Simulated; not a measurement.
# BiS4Cd, a composed functional: a self-consistent calculation at fixed positions

Program: an electronic-structure code (development build), plane waves with its own PAW datasets. The cell is a known structure type with other elements put in, then strained and with its atoms displaced. It was generated, and needn't be a real material.

## Input

Lengths are in Å, energies in eV and positions fractional. Keys for the starting density, mixing and convergence are left out.

```yaml
crystal:
  lattice:
    - [-0.003934, 0.003245, 4.399277]
    - [5.80386, -5.812168, 2.190122]
    - [5.818107, 5.822482, -2.200551]
  atoms:
    - { symbol: Bi, position: [0.994321, 0.005627, 0.00257] }
    - { symbol: S, position: [0.449529, 0.019114, 0.256372] }
    - { symbol: S, position: [0.570447, 0.295407, 0.985188] }
    - { symbol: S, position: [0.180612, 0.974187, 0.725702] }
    - { symbol: S, position: [0.909522, 0.708201, 0.049571] }
    - { symbol: Cd, position: [0.68752, 0.468118, 0.475325] }
kpoints:
  mp_grid: { grid: [5, 3, 3], shift: [0.0, 0.0, 0.5] }
magnetization:
  spin_polarized: false
scf:
  occupations: { method: fermi_dirac }
  lower_state_search: "off"
hamiltonian:
  pseudopotentials: { kind: paw }
  xc: { exchange: r2scan, correlation: pbe }
total_charge: -2
basis:
  ecutwfc: 500
```

## Result

- Free energy: -24293.1694 eV per cell, -4048.8616 eV per atom (its zero depends on the PAW datasets)
- Energy extrapolated to zero smearing: -24293.0450 eV per cell
- Valence electrons: 61
- k-points at the start of the run: 23
- Spin: not polarised

Electrons near each atom are the smooth valence density's integral over a sphere (radii in Å: Bi 1.40, S 1.32, Cd 1.40). The spheres may overlap, only waves up to 11 Å⁻¹ are summed, and the values aren't ionic charges.

| Atom | Electrons |
|---|---|
| Bi 1 | 12.64 |
| S 2 | 5.18 |
| S 3 | 5.10 |
| S 4 | 5.13 |
| S 5 | 5.07 |
| Cd 6 | 18.62 |

Long-wave Fourier components of the smooth valence density, as its integral over the cell times exp(-iG·r), in electrons:

| h k l | d, Å | Re | Im |
|---|---|---|---|
| 0 0 1 | 8.231 | 4.56 | -4.31 |
| 0 1 0 | 8.216 | 2.96 | -3.93 |
| 0 1 -1 | 5.819 | 25.6 | 0.08 |
| 0 1 1 | 5.811 | 25.6 | 5.45 |
| 1 0 0 | 4.117 | 1.67 | 14.1 |
| 1 0 -1 | 4.117 | 10.6 | -14.7 |
| 0 0 2 | 4.115 | 24.3 | 2.08 |
| 1 1 -1 | 4.113 | 0.03 | 13.3 |
| 1 1 0 | 4.112 | 17.1 | -11.7 |
| 0 2 0 | 4.108 | 25.3 | 5.95 |
| 0 1 -2 | 3.682 | -17.0 | 1.39 |
| 0 2 -1 | 3.678 | -9.37 | -4.66 |
| 0 1 2 | 3.678 | -9.76 | -9.15 |
| 0 2 1 | 3.674 | -12.8 | -8.15 |

This state isn't known to be the ground state.
